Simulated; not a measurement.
# Br4Se4Sb4, a composed functional: a self-consistent calculation at fixed positions

Program: an electronic-structure code (development build), plane waves with its own PAW datasets. The cell is a known structure type with other elements put in, then strained and with its atoms displaced. It was generated, and needn't be a real material.

## Input

Lengths are in Å, energies in eV and positions fractional. Keys for the starting density, mixing and convergence are left out.

```yaml
crystal:
  lattice:
    - [8.354795, -0.077719, -0.031006]
    - [-0.092183, 9.867072, -0.055447]
    - [-0.014915, -0.022488, 3.994503]
  atoms:
    - { symbol: Br, position: [0.498163, 0.810558, 0.257068] }
    - { symbol: Br, position: [0.45059, 0.182475, 0.648946] }
    - { symbol: Br, position: [0.030093, 0.665042, 0.256732] }
    - { symbol: Br, position: [0.002939, 0.313988, 0.738608] }
    - { symbol: Se, position: [0.831527, 0.029728, 0.268994] }
    - { symbol: Se, position: [0.1421, 0.948079, 0.815074] }
    - { symbol: Se, position: [0.355664, 0.453466, 0.286704] }
    - { symbol: Se, position: [0.658917, 0.556237, 0.726054] }
    - { symbol: Sb, position: [0.100497, 0.162142, 0.244752] }
    - { symbol: Sb, position: [0.870217, 0.861022, 0.732887] }
    - { symbol: Sb, position: [0.643159, 0.403032, 0.21591] }
    - { symbol: Sb, position: [0.345239, 0.632543, 0.750337] }
kpoints:
  mp_grid: { grid: [2, 2, 5], shift: [0.0, 0.0, 0.0] }
magnetization:
  spin_polarized: false
scf:
  occupations: { method: fermi_dirac }
  lower_state_search: "off"
hamiltonian:
  pseudopotentials: { kind: paw }
  xc:
    exchange: { pbe: { weight: 1.0, kappa: 1.239, mu: 0.1909 } }
    correlation: pbe
basis:
  ecutwfc: 420
```

## Result

- Free energy: -58773.9170 eV per cell, -4897.8264 eV per atom (its zero depends on the PAW datasets)
- Energy extrapolated to zero smearing: -58773.9141 eV per cell
- Valence electrons: 152
- k-points at the start of the run: 12
- Spin: not polarised

Electrons near each atom are the smooth valence density's integral over a sphere (radii in Å: Br 1.40, Se 1.40, Sb 1.40). The spheres may overlap, only waves up to 11 Å⁻¹ are summed, and the values aren't ionic charges.

| Atom | Electrons |
|---|---|
| Br 1 | 6.04 |
| Br 2 | 6.01 |
| Br 3 | 6.03 |
| Br 4 | 6.17 |
| Se 5 | 15.12 |
| Se 6 | 15.08 |
| Se 7 | 15.16 |
| Se 8 | 15.17 |
| Sb 9 | 12.98 |
| Sb 10 | 13.08 |
| Sb 11 | 13.14 |
| Sb 12 | 12.92 |

Long-wave Fourier components of the smooth valence density, as its integral over the cell times exp(-iG·r), in electrons:

| h k l | d, Å | Re | Im |
|---|---|---|---|
| 0 1 0 | 9.865 | -4.68 | 3.85 |
| 1 0 0 | 8.354 | 3.66 | 0.15 |
| 1 -1 0 | 6.435 | 46.8 | 3.96 |
| 1 1 0 | 6.317 | 42.2 | -0.08 |
| 0 2 0 | 4.933 | 27.8 | 1.21 |
| 1 -2 0 | 4.283 | 3.84 | 7.52 |
| 1 2 0 | 4.213 | -15.2 | 10.5 |
| 2 0 0 | 4.177 | -4.97 | 0.08 |
| 0 0 1 | 3.994 | -2.98 | -1.42 |
| 2 -1 0 | 3.872 | 17.0 | 7.95 |
| 2 1 0 | 3.821 | -8.95 | -1.85 |
| 0 1 -1 | 3.717 | 34.1 | 0.21 |
| 0 1 1 | 3.688 | -25.3 | 3.30 |
| 1 0 -1 | 3.614 | 2.31 | -4.93 |

This state isn't known to be the ground state.
